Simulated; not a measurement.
# Ba2Cd2Sb2As2, r2SCAN: a self-consistent calculation at fixed positions

Program: an electronic-structure code (development build), plane waves with its own PAW datasets. The cell is a known structure type with other elements put in, at an estimated volume. It was generated, and needn't be a real material.

## Input

Lengths are in Å, energies in eV and positions fractional. Keys for the starting density, mixing and convergence are left out.

```yaml
crystal:
  lattice:
    - [4.777531, 0.0, 0.0]
    - [0.0, 4.777531, 0.0]
    - [0.0, 0.0, 10.161852]
  atoms:
    - { symbol: Ba, position: [0.25, 0.25, 0.35865] }
    - { symbol: Ba, position: [0.75, 0.75, 0.64135] }
    - { symbol: Cd, position: [0.25, 0.75, 0.0] }
    - { symbol: Cd, position: [0.75, 0.25, 0.0] }
    - { symbol: Sb, position: [0.25, 0.25, 0.81486] }
    - { symbol: Sb, position: [0.75, 0.75, 0.18514] }
    - { symbol: As, position: [0.25, 0.75, 0.5] }
    - { symbol: As, position: [0.75, 0.25, 0.5] }
kpoints:
  mp_grid: { grid: [4, 4, 2], shift: [0.0, 0.0, 0.5] }
magnetization:
  spin_polarized: false
scf:
  occupations: { method: fermi_dirac }
  lower_state_search: "off"
hamiltonian:
  pseudopotentials: { kind: paw }
  xc: r2scan
basis:
  ecutwfc: 500
```

## Result

- Free energy: -51193.4611 eV per cell, -6399.1826 eV per atom (its zero depends on the PAW datasets)
- Energy extrapolated to zero smearing: -51193.3716 eV per cell
- Valence electrons: 120
- k-points at the start of the run: 6
- Spin: not polarised

Electrons near each atom are the smooth valence density's integral over a sphere (radii in Å: Ba 1.40, Cd 1.40, Sb 1.40, As 1.40). The spheres may overlap, only waves up to 11 Å⁻¹ are summed, and the values aren't ionic charges.

| Atom | Electrons |
|---|---|
| Ba 1 | 7.60 |
| Ba 2 | 7.60 |
| Cd 3 | 18.62 |
| Cd 4 | 18.62 |
| Sb 5 | 13.04 |
| Sb 6 | 13.04 |
| As 7 | 14.17 |
| As 8 | 14.17 |

Long-wave Fourier components of the smooth valence density, as its integral over the cell times exp(-iG·r), in electrons:

| h k l | d, Å | Re | Im |
|---|---|---|---|
| 0 0 1 | 10.162 | 9.44 | 0.00 |
| 0 0 2 | 5.081 | 40.7 | 0.00 |
| 0 1 1 | 4.324 | 12.1 | 0.00 |
| 0 1 -1 | 4.324 | -12.1 | 0.00 |
| 1 0 1 | 4.324 | 12.1 | 0.00 |
| 1 0 -1 | 4.324 | -12.1 | 0.00 |
| 0 1 2 | 3.481 | 23.1 | 0.00 |
| 0 1 -2 | 3.481 | -23.1 | 0.00 |
| 1 0 2 | 3.481 | 23.1 | 0.00 |
| 1 0 -2 | 3.481 | -23.1 | 0.00 |
| 0 0 3 | 3.387 | -3.57 | 0.00 |
| 1 1 0 | 3.378 | 22.9 | 0.00 |
| 1 -1 0 | 3.378 | -22.9 | 0.00 |
| 1 1 1 | 3.206 | 4.43 | 0.00 |

This state isn't known to be the ground state.
